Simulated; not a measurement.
# Pd4Ta4B8, a composed functional: a self-consistent calculation at fixed positions

Program: an electronic-structure code (development build), plane waves with its own PAW datasets. The cell is a known structure type with other elements put in, then strained and with its atoms displaced. It was generated, and needn't be a real material.

## Input

Lengths are in Å, energies in eV and positions fractional. Keys for the starting density, mixing and convergence are left out.

```yaml
crystal:
  lattice:
    - [6.219487, -0.034445, 0.00173]
    - [-0.017699, 3.192456, -0.008427]
    - [0.00234, -0.022183, 8.4408]
  atoms:
    - { symbol: Pd, position: [0.011396, 0.233774, 0.624796] }
    - { symbol: Pd, position: [0.485169, 0.724412, 0.106641] }
    - { symbol: Pd, position: [0.511658, 0.250064, 0.891688] }
    - { symbol: Pd, position: [0.987309, 0.735324, 0.38028] }
    - { symbol: Ta, position: [0.131062, 0.246053, 0.139146] }
    - { symbol: Ta, position: [0.360608, 0.741482, 0.630179] }
    - { symbol: Ta, position: [0.630418, 0.295757, 0.381828] }
    - { symbol: Ta, position: [0.858414, 0.741776, 0.870626] }
    - { symbol: B, position: [0.165205, 0.272983, 0.839955] }
    - { symbol: B, position: [0.344158, 0.7299, 0.328192] }
    - { symbol: B, position: [0.68184, 0.241017, 0.652986] }
    - { symbol: B, position: [0.835521, 0.716812, 0.164393] }
    - { symbol: B, position: [0.24669, 0.204296, 0.405812] }
    - { symbol: B, position: [0.27127, 0.77615, 0.900757] }
    - { symbol: B, position: [0.728795, 0.243454, 0.098074] }
    - { symbol: B, position: [0.755316, 0.7528, 0.599563] }
kpoints:
  mp_grid: { grid: [3, 6, 2], shift: [0.5, 0.0, 0.0] }
magnetization:
  spin_polarized: false
scf:
  occupations: { method: fermi_dirac }
  lower_state_search: "off"
hamiltonian:
  pseudopotentials: { kind: paw }
  xc: { exchange: { rpw86: 0.39, b88: 0.61 }, correlation: pbe }
basis:
  ecutwfc: 420
```

## Result

- Free energy: -69195.5844 eV per cell, -4324.7240 eV per atom (its zero depends on the PAW datasets)
- Energy extrapolated to zero smearing: -69195.4900 eV per cell
- Valence electrons: 148
- k-points at the start of the run: 20
- Spin: not polarised

Electrons near each atom are the smooth valence density's integral over a sphere (radii in Å: Pd 1.40, Ta 1.40, B 1.15). The spheres may overlap, only waves up to 11 Å⁻¹ are summed, and the values aren't ionic charges.

| Atom | Electrons |
|---|---|
| Pd 1 | 18.13 |
| Pd 2 | 18.24 |
| Pd 3 | 18.20 |
| Pd 4 | 18.05 |
| Ta 5 | 11.32 |
| Ta 6 | 11.30 |
| Ta 7 | 11.39 |
| Ta 8 | 11.31 |
| B 9 | 3.32 |
| B 10 | 3.31 |
| B 11 | 3.44 |
| B 12 | 3.33 |
| B 13 | 3.24 |
| B 14 | 3.32 |
| B 15 | 3.28 |
| B 16 | 3.39 |

Long-wave Fourier components of the smooth valence density, as its integral over the cell times exp(-iG·r), in electrons:

| h k l | d, Å | Re | Im |
|---|---|---|---|
| 0 0 1 | 8.441 | 0.97 | 0.56 |
| 1 0 0 | 6.219 | -0.54 | 0.08 |
| 1 0 1 | 5.008 | -26.4 | -0.31 |
| 1 0 -1 | 5.006 | -25.0 | -0.01 |
| 0 0 2 | 4.220 | 4.35 | -0.05 |
| 1 0 2 | 3.493 | -21.6 | 0.75 |
| 1 0 -2 | 3.491 | 9.13 | 2.54 |
| 0 1 0 | 3.192 | -4.30 | 0.12 |
| 2 0 0 | 3.110 | 34.9 | 0.74 |
| 0 1 -1 | 2.991 | -13.7 | -3.36 |
| 0 1 1 | 2.981 | 12.9 | 3.77 |
| 2 0 1 | 2.918 | -8.41 | -0.32 |
| 2 0 -1 | 2.917 | 11.2 | 1.86 |
| 1 -1 0 | 2.853 | 3.02 | -1.61 |

This state isn't known to be the ground state.
